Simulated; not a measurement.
# SnMg2Ga2B2O6, revPBE: a self-consistent calculation at fixed positions

Program: an electronic-structure code (development build), plane waves with its own PAW datasets. The cell is a stack of two films. It was generated, and needn't be a real material.

## Input

Lengths are in Å, energies in eV and positions fractional. Keys for the starting density, mixing and convergence are left out.

```yaml
crystal:
  lattice:
    - [4.732903, -0.070551, -0.043067]
    - [2.427548, -4.227052, 0.054351]
    - [-0.084594, -0.172114, 8.951679]
  atoms:
    - { symbol: Sn, position: [0.085158, 0.720727, 0.231587] }
    - { symbol: Mg, position: [0.378519, 0.006024, 0.345657] }
    - { symbol: Mg, position: [0.757553, 0.331465, 0.109808] }
    - { symbol: Ga, position: [0.602272, 0.08481, 0.758477] }
    - { symbol: Ga, position: [0.286128, 0.737151, 0.533325] }
    - { symbol: B, position: [0.966172, 0.400641, 0.649625] }
    - { symbol: B, position: [0.26555, 0.735424, 0.895798] }
    - { symbol: O, position: [0.941964, 0.719839, 0.655884] }
    - { symbol: O, position: [0.254711, 0.101587, 0.650693] }
    - { symbol: O, position: [0.648696, 0.407627, 0.650648] }
    - { symbol: O, position: [0.327696, 0.400004, 0.896746] }
    - { symbol: O, position: [0.981359, 0.037011, 0.899705] }
    - { symbol: O, position: [0.579465, 0.775454, 0.903958] }
kpoints:
  mp_grid: { grid: [5, 4, 2], shift: [0.0, 0.5, 0.5] }
magnetization:
  spin_polarized: false
scf:
  occupations: { method: fermi_dirac }
  lower_state_search: "off"
hamiltonian:
  pseudopotentials: { kind: paw }
  xc: revpbe
basis:
  ecutwfc: 420
```

## Result

- Free energy: -21183.5963 eV per cell, -1629.5074 eV per atom (its zero depends on the PAW datasets)
- Energy extrapolated to zero smearing: -21183.5816 eV per cell
- Valence electrons: 102
- k-points at the start of the run: 20
- Spin: not polarised

Electrons near each atom are the smooth valence density's integral over a sphere (radii in Å: Sn 1.40, Mg 1.40, Ga 1.40, B 1.15, O 0.95). The spheres may overlap, only waves up to 11 Å⁻¹ are summed, and the values aren't ionic charges.

| Atom | Electrons |
|---|---|
| Sn 1 | 12.32 |
| Mg 2 | 9.03 |
| Mg 3 | 8.75 |
| Ga 4 | 13.10 |
| Ga 5 | 12.47 |
| B 6 | 4.34 |
| B 7 | 4.12 |
| O 8 | 5.82 |
| O 9 | 5.92 |
| O 10 | 5.85 |
| O 11 | 5.75 |
| O 12 | 5.83 |
| O 13 | 5.68 |

Long-wave Fourier components of the smooth valence density, as its integral over the cell times exp(-iG·r), in electrons:

| h k l | d, Å | Re | Im |
|---|---|---|---|
| 0 0 1 | 8.946 | -3.04 | 16.5 |
| 0 0 2 | 4.473 | -13.1 | -5.24 |
| 0 1 0 | 4.188 | 9.30 | 8.88 |
| 1 1 0 | 4.173 | 11.5 | 5.73 |
| 1 0 0 | 4.067 | -5.97 | -8.65 |
| 0 1 1 | 3.849 | 4.50 | -5.90 |
| 1 1 1 | 3.784 | -3.11 | -0.10 |
| 1 1 -1 | 3.779 | 7.09 | 9.17 |
| 1 0 -1 | 3.752 | 10.2 | 26.0 |
| 0 1 -1 | 3.739 | -11.5 | -15.8 |
| 1 0 1 | 3.655 | -4.57 | 4.50 |
| 0 1 2 | 3.116 | -12.1 | 19.6 |
| 1 0 -2 | 3.063 | -11.2 | 3.36 |
| 1 1 2 | 3.054 | 11.7 | -27.6 |

This state isn't known to be the ground state.
